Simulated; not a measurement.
# N3Sn2K2, PBE: a self-consistent calculation at fixed positions

Program: an electronic-structure code (development build), plane waves with its own PAW datasets. The cell is a known structure type with other elements put in, then strained and with its atoms displaced. It was generated, and needn't be a real material.

## Input

Lengths are in Å, energies in eV and positions fractional. Keys for the starting density, mixing and convergence are left out.

```yaml
crystal:
  lattice:
    - [2.897483, 1.672474, 4.757182]
    - [-2.939345, 1.691337, 4.776641]
    - [-0.004595, -3.305233, 4.745663]
  atoms:
    - { symbol: "N", position: [0.018369, 0.019068, 0.471874] }
    - { symbol: "N", position: [0.475032, 0.032016, 0.99701] }
    - { symbol: "N", position: [0.014555, 0.457349, 0.01054] }
    - { symbol: Sn, position: [0.221071, 0.262956, 0.212951] }
    - { symbol: Sn, position: [0.745335, 0.760211, 0.74674] }
    - { symbol: K, position: [0.010991, 0.002177, 0.009018] }
    - { symbol: K, position: [0.498828, 0.511767, 0.518186] }
kpoints:
  mp_grid: { grid: [4, 4, 4], shift: [0.5, 0.0, 0.5] }
magnetization:
  spin_polarized: false
scf:
  occupations: { method: fermi_dirac }
  lower_state_search: "off"
hamiltonian:
  pseudopotentials: { kind: paw }
  xc: pbe
basis:
  ecutwfc: 420
```

## Result

- Free energy: -16268.5610 eV per cell, -2324.0801 eV per atom (its zero depends on the PAW datasets)
- Energy extrapolated to zero smearing: -16268.4522 eV per cell
- Valence electrons: 61
- k-points at the start of the run: 32
- Spin: not polarised

Electrons near each atom are the smooth valence density's integral over a sphere (radii in Å: N 1.02, Sn 1.40, K 1.40). The spheres may overlap, only waves up to 11 Å⁻¹ are summed, and the values aren't ionic charges.

| Atom | Electrons |
|---|---|
| N 1 | 4.84 |
| N 2 | 4.86 |
| N 3 | 5.08 |
| Sn 4 | 13.84 |
| Sn 5 | 12.33 |
| K 6 | 7.91 |
| K 7 | 7.91 |

Long-wave Fourier components of the smooth valence density, as its integral over the cell times exp(-iG·r), in electrons:

| h k l | d, Å | Re | Im |
|---|---|---|---|
| 0 1 0 | 4.777 | 4.31 | -2.11 |
| 1 1 1 | 4.760 | -17.0 | -0.41 |
| 1 0 0 | 4.737 | 6.06 | -1.89 |
| 0 0 1 | 4.696 | 6.78 | -0.24 |
| 0 1 1 | 4.111 | -11.6 | -4.61 |
| 1 0 1 | 4.105 | -10.8 | -7.71 |
| 1 1 0 | 4.104 | -11.6 | -3.19 |
| 1 2 1 | 2.929 | 21.8 | 2.05 |
| 1 -1 0 | 2.918 | 22.4 | 2.97 |
| 2 1 1 | 2.908 | 21.0 | 3.16 |
| 0 1 -1 | 2.897 | 22.0 | -3.58 |
| 1 1 2 | 2.891 | 20.5 | 2.22 |
| 1 0 -1 | 2.881 | 22.2 | 0.62 |
| 0 2 1 | 2.495 | 1.55 | 1.17 |

This state isn't known to be the ground state.
